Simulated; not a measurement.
# Ba2N2F12, r2SCAN: a self-consistent calculation at fixed positions

Program: an electronic-structure code (development build), plane waves with its own PAW datasets. The cell is a known structure type with other elements put in, then strained and with its atoms displaced. It was generated, and needn't be a real material.

## Input

Lengths are in Å, energies in eV and positions fractional. Keys for the starting density, mixing and convergence are left out.

```yaml
crystal:
  lattice:
    - [3.732525, 5.530644, -0.01775]
    - [3.744888, -5.539005, 0.008771]
    - [0.006442, 0.012869, -5.368228]
  atoms:
    - { symbol: Ba, position: [0.245278, 0.747522, 0.554267] }
    - { symbol: Ba, position: [0.751533, 0.24352, 0.444948] }
    - { symbol: "N", position: [0.250907, 0.253097, 0.003202] }
    - { symbol: "N", position: [0.733343, 0.759439, 0.006073] }
    - { symbol: F, position: [0.42127, 0.569293, 0.836737] }
    - { symbol: F, position: [0.058987, 0.924659, 0.840155] }
    - { symbol: F, position: [0.584833, 0.429823, 0.155443] }
    - { symbol: F, position: [0.939705, 0.069579, 0.154356] }
    - { symbol: F, position: [0.681096, 0.933905, 0.757799] }
    - { symbol: F, position: [0.824342, 0.579221, 0.74687] }
    - { symbol: F, position: [0.938096, 0.686532, 0.255589] }
    - { symbol: F, position: [0.562771, 0.808563, 0.254162] }
    - { symbol: F, position: [0.320385, 0.071272, 0.248371] }
    - { symbol: F, position: [0.173414, 0.422223, 0.249842] }
    - { symbol: F, position: [0.063739, 0.326163, 0.759373] }
    - { symbol: F, position: [0.432818, 0.191785, 0.740494] }
kpoints:
  mp_grid: { grid: [3, 3, 4], shift: [0.0, 0.5, 0.5] }
magnetization:
  spin_polarized: false
scf:
  occupations: { method: fermi_dirac, width: 0.052 }
  lower_state_search: "off"
hamiltonian:
  pseudopotentials: { kind: paw }
  xc: r2scan
basis:
  ecutwfc: 500
```

## Result

- Free energy: -22395.4822 eV per cell, -1399.7176 eV per atom (its zero depends on the PAW datasets)
- Energy extrapolated to zero smearing: -22395.3864 eV per cell
- Valence electrons: 114
- k-points at the start of the run: 18
- Spin: not polarised

Electrons near each atom are the smooth valence density's integral over a sphere (radii in Å: Ba 1.40, N 1.02, F 0.96). The spheres may overlap, only waves up to 11 Å⁻¹ are summed, and the values aren't ionic charges.

| Atom | Electrons |
|---|---|
| Ba 1 | 7.38 |
| Ba 2 | 7.37 |
| N 3 | 3.80 |
| N 4 | 3.82 |
| F 5 | 6.52 |
| F 6 | 6.50 |
| F 7 | 6.51 |
| F 8 | 6.51 |
| F 9 | 6.57 |
| F 10 | 6.53 |
| F 11 | 6.54 |
| F 12 | 6.58 |
| F 13 | 6.55 |
| F 14 | 6.56 |
| F 15 | 6.56 |
| F 16 | 6.56 |

Long-wave Fourier components of the smooth valence density, as its integral over the cell times exp(-iG·r), in electrons:

| h k l | d, Å | Re | Im |
|---|---|---|---|
| 0 1 0 | 6.203 | -0.31 | 0.24 |
| 1 0 0 | 6.190 | 1.13 | 0.06 |
| 1 -1 0 | 5.535 | 11.0 | 0.62 |
| 0 0 1 | 5.368 | 9.48 | 0.02 |
| 1 0 1 | 4.065 | 0.30 | 0.22 |
| 0 1 -1 | 4.061 | 0.94 | 0.18 |
| 0 1 1 | 4.058 | -0.45 | -0.99 |
| 1 0 -1 | 4.046 | 0.42 | 0.36 |
| 1 -1 1 | 3.863 | 23.4 | 1.18 |
| 1 -1 -1 | 3.844 | 24.8 | 1.49 |
| 1 1 0 | 3.739 | -9.55 | 0.84 |
| 1 -2 0 | 3.312 | 1.18 | -0.52 |
| 2 -1 0 | 3.306 | 0.56 | 0.03 |
| 0 2 0 | 3.101 | -1.30 | 0.57 |

This state isn't known to be the ground state.
